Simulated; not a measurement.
# C3Nb, a composed functional: a self-consistent calculation at fixed positions

Program: an electronic-structure code (development build), plane waves with its own PAW datasets. The cell is a known structure type with other elements put in, then strained and with its atoms displaced. It was generated, and needn't be a real material.

## Input

Lengths are in Å, energies in eV and positions fractional. Keys for the starting density, mixing and convergence are left out.

```yaml
crystal:
  lattice:
    - [0.016685, 3.144736, 0.015031]
    - [3.112023, 0.016685, 0.002746]
    - [1.561203, 1.563463, -3.627769]
  atoms:
    - { symbol: C, position: [0.485454, 0.499681, 0.002533] }
    - { symbol: C, position: [0.709806, 0.24662, 0.514174] }
    - { symbol: C, position: [0.216809, 0.791571, 0.492209] }
    - { symbol: Nb, position: [0.028492, 0.015892, 0.973091] }
kpoints:
  mp_grid: { grid: [4, 4, 3], shift: [0, 0, 0] }
magnetization:
  spin_polarized: false
scf:
  occupations: { method: fermi_dirac }
hamiltonian:
  pseudopotentials: { kind: paw }
  xc:
    exchange: pbe
    correlation: pbe
    exx: { coeff: 0.479, omega: 0.191 }
basis:
  ecutwfc: 420
```

## Result

The hybrid ran on the mesh above. Its free energy and density were then corrected to a 6×6×5 mesh, by adding the change that a PBE run showed between the two meshes.

- Free energy: -5300.2824 eV per cell, -1325.0706 eV per atom (its zero depends on the PAW datasets)
- Valence electrons: 25
- k-points at the start of the run: 26
- Spin: not polarised

Electrons near each atom are the smooth valence density's integral over a sphere (radii in Å: C 1.06, Nb 1.40). The spheres may overlap, only waves up to 11 Å⁻¹ are summed, and the values aren't ionic charges.

| Atom | Electrons |
|---|---|
| C 1 | 3.75 |
| C 2 | 3.53 |
| C 3 | 3.51 |
| Nb 4 | 11.83 |

Long-wave Fourier components of the smooth valence density, as its integral over the cell times exp(-iG·r), in electrons:

| h k l | d, Å | Re | Im |
|---|---|---|---|
| 0 0 1 | 3.636 | 5.40 | 1.46 |
| 1 0 0 | 2.896 | 4.06 | -1.42 |
| 1 0 1 | 2.876 | 4.02 | -0.32 |
| 0 1 0 | 2.863 | 4.70 | -0.71 |
| 0 1 1 | 2.859 | 3.89 | 0.55 |
| 1 1 1 | 2.224 | 2.90 | -0.65 |
| 1 -1 0 | 2.200 | 3.04 | -1.22 |
| 1 0 -1 | 1.929 | 2.17 | -1.16 |
| 0 1 -1 | 1.914 | 1.67 | -0.88 |
| 1 0 2 | 1.911 | 2.34 | 0.53 |
| 0 1 2 | 1.911 | 2.05 | 0.76 |
| 1 1 0 | 1.904 | 6.04 | -0.62 |
| 1 1 2 | 1.891 | 6.07 | 0.40 |
| 1 -1 -1 | 1.887 | 5.83 | -0.02 |

This state isn't known to be the ground state.
